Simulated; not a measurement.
# Ba2O4, a composed functional: a self-consistent calculation at fixed positions

Program: an electronic-structure code (development build), plane waves with its own PAW datasets. The cell is a known structure type with other elements put in, at an estimated volume. It was generated, and needn't be a real material.

## Input

Lengths are in Å, energies in eV and positions fractional. Keys for the starting density, mixing and convergence are left out.

```yaml
crystal:
  lattice:
    - [5.539651, 0.0, 0.0]
    - [0.0, 5.539651, 0.0]
    - [0.0, 0.0, 3.818928]
  atoms:
    - { symbol: Ba, position: [0.0, 0.0, 0.0] }
    - { symbol: Ba, position: [0.5, 0.5, 0.5] }
    - { symbol: O, position: [0.31, 0.31, 0.0] }
    - { symbol: O, position: [0.19, 0.81, 0.5] }
    - { symbol: O, position: [0.69, 0.69, 0.0] }
    - { symbol: O, position: [0.81, 0.19, 0.5] }
kpoints:
  mp_grid: { grid: [3, 3, 5], shift: [0.5, 0.5, 0.5] }
magnetization:
  spin_polarized: false
scf:
  occupations: { method: fermi_dirac, width: 0.0277 }
  lower_state_search: "off"
hamiltonian:
  pseudopotentials: { kind: paw }
  xc: { exchange: r2scan, correlation: pbe }
basis:
  ecutwfc: 500
```

## Result

- Free energy: -14196.4330 eV per cell, -2366.0722 eV per atom (its zero depends on the PAW datasets)
- Energy extrapolated to zero smearing: -14196.4238 eV per cell
- Valence electrons: 44
- k-points at the start of the run: 9
- Spin: not polarised

Electrons near each atom are the smooth valence density's integral over a sphere (radii in Å: Ba 1.40, O 0.95). The spheres may overlap, only waves up to 11 Å⁻¹ are summed, and the values aren't ionic charges.

| Atom | Electrons |
|---|---|
| Ba 1 | 7.49 |
| Ba 2 | 7.49 |
| O 3 | 5.49 |
| O 4 | 5.49 |
| O 5 | 5.49 |
| O 6 | 5.49 |

Long-wave Fourier components of the smooth valence density, as its integral over the cell times exp(-iG·r), in electrons:

| h k l | d, Å | Re | Im |
|---|---|---|---|
| 1 1 0 | 3.917 | 12.9 | 0.00 |
| 1 -1 0 | 3.917 | 12.9 | 0.00 |
| 0 1 1 | 3.144 | 0.67 | 0.00 |
| 0 1 -1 | 3.144 | 0.67 | 0.00 |
| 1 0 1 | 3.144 | 0.67 | 0.00 |
| 1 0 -1 | 3.144 | 0.67 | 0.00 |
| 0 2 0 | 2.770 | -6.35 | 0.00 |
| 2 0 0 | 2.770 | -6.35 | 0.00 |
| 1 1 1 | 2.734 | -14.5 | 0.00 |
| 1 1 -1 | 2.734 | -14.5 | 0.00 |
| 1 -1 1 | 2.734 | 14.5 | 0.00 |
| 1 -1 -1 | 2.734 | 14.5 | 0.00 |
| 1 2 0 | 2.477 | 9.79 | 0.00 |
| 1 -2 0 | 2.477 | -9.79 | 0.00 |

This state isn't known to be the ground state.
